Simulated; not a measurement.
# KScO3, r2SCAN: a self-consistent calculation at fixed positions

Program: an electronic-structure code (development build), plane waves with its own PAW datasets. The cell is a known structure type with other elements put in, at an estimated volume. It was generated, and needn't be a real material.

## Input

Lengths are in Å, energies in eV and positions fractional. Keys for the starting density, mixing and convergence are left out.

```yaml
crystal:
  lattice:
    - [4.153947, 0.0, 0.0]
    - [0.0, 4.094886, 0.0]
    - [-0.007283, 0.0, 4.124191]
  atoms:
    - { symbol: K, position: [0.9, 0.0, 0.8983] }
    - { symbol: Sc, position: [0.416, 0.5, 0.3803] }
    - { symbol: O, position: [0.3733, 0.0, 0.393] }
    - { symbol: O, position: [0.3821, 0.5, 0.896] }
    - { symbol: O, position: [0.8769, 0.5, 0.397] }
kpoints:
  mp_grid: { grid: [4, 5, 5], shift: [0.5, 0.0, 0.0] }
magnetization:
  spin_polarized: false
scf:
  occupations: { method: fermi_dirac }
  lower_state_search: "off"
hamiltonian:
  pseudopotentials: { kind: paw }
  xc: r2scan
basis:
  ecutwfc: 500
```

## Result

- Free energy: -5390.8185 eV per cell, -1078.1637 eV per atom (its zero depends on the PAW datasets)
- Energy extrapolated to zero smearing: -5390.7111 eV per cell
- Valence electrons: 38
- k-points at the start of the run: 30
- Spin: not polarised

Electrons near each atom are the smooth valence density's integral over a sphere (radii in Å: K 1.40, Sc 1.40, O 0.95). The spheres may overlap, only waves up to 11 Å⁻¹ are summed, and the values aren't ionic charges.

| Atom | Electrons |
|---|---|
| K 1 | 7.87 |
| Sc 2 | 10.35 |
| O 3 | 5.55 |
| O 4 | 5.55 |
| O 5 | 5.57 |

Long-wave Fourier components of the smooth valence density, as its integral over the cell times exp(-iG·r), in electrons:

| h k l | d, Å | Re | Im |
|---|---|---|---|
| 1 0 0 | 4.154 | -5.35 | -3.79 |
| 0 0 1 | 4.124 | -4.69 | -4.76 |
| 0 1 0 | 4.095 | -6.64 | 0.00 |
| 1 0 -1 | 2.929 | 6.58 | -1.84 |
| 1 0 1 | 2.924 | 2.27 | 6.32 |
| 1 1 0 | 2.916 | 6.34 | 2.74 |
| 1 -1 0 | 2.916 | 6.34 | 2.74 |
| 0 1 1 | 2.906 | 5.02 | 4.38 |
| 0 1 -1 | 2.906 | 5.02 | -4.38 |
| 1 1 -1 | 2.382 | 9.95 | 2.34 |
| 1 -1 -1 | 2.382 | 9.95 | 2.34 |
| 1 1 1 | 2.380 | 1.28 | 9.80 |
| 1 -1 1 | 2.380 | 1.28 | 9.80 |
| 2 0 0 | 2.077 | 3.35 | 16.2 |

This state isn't known to be the ground state.
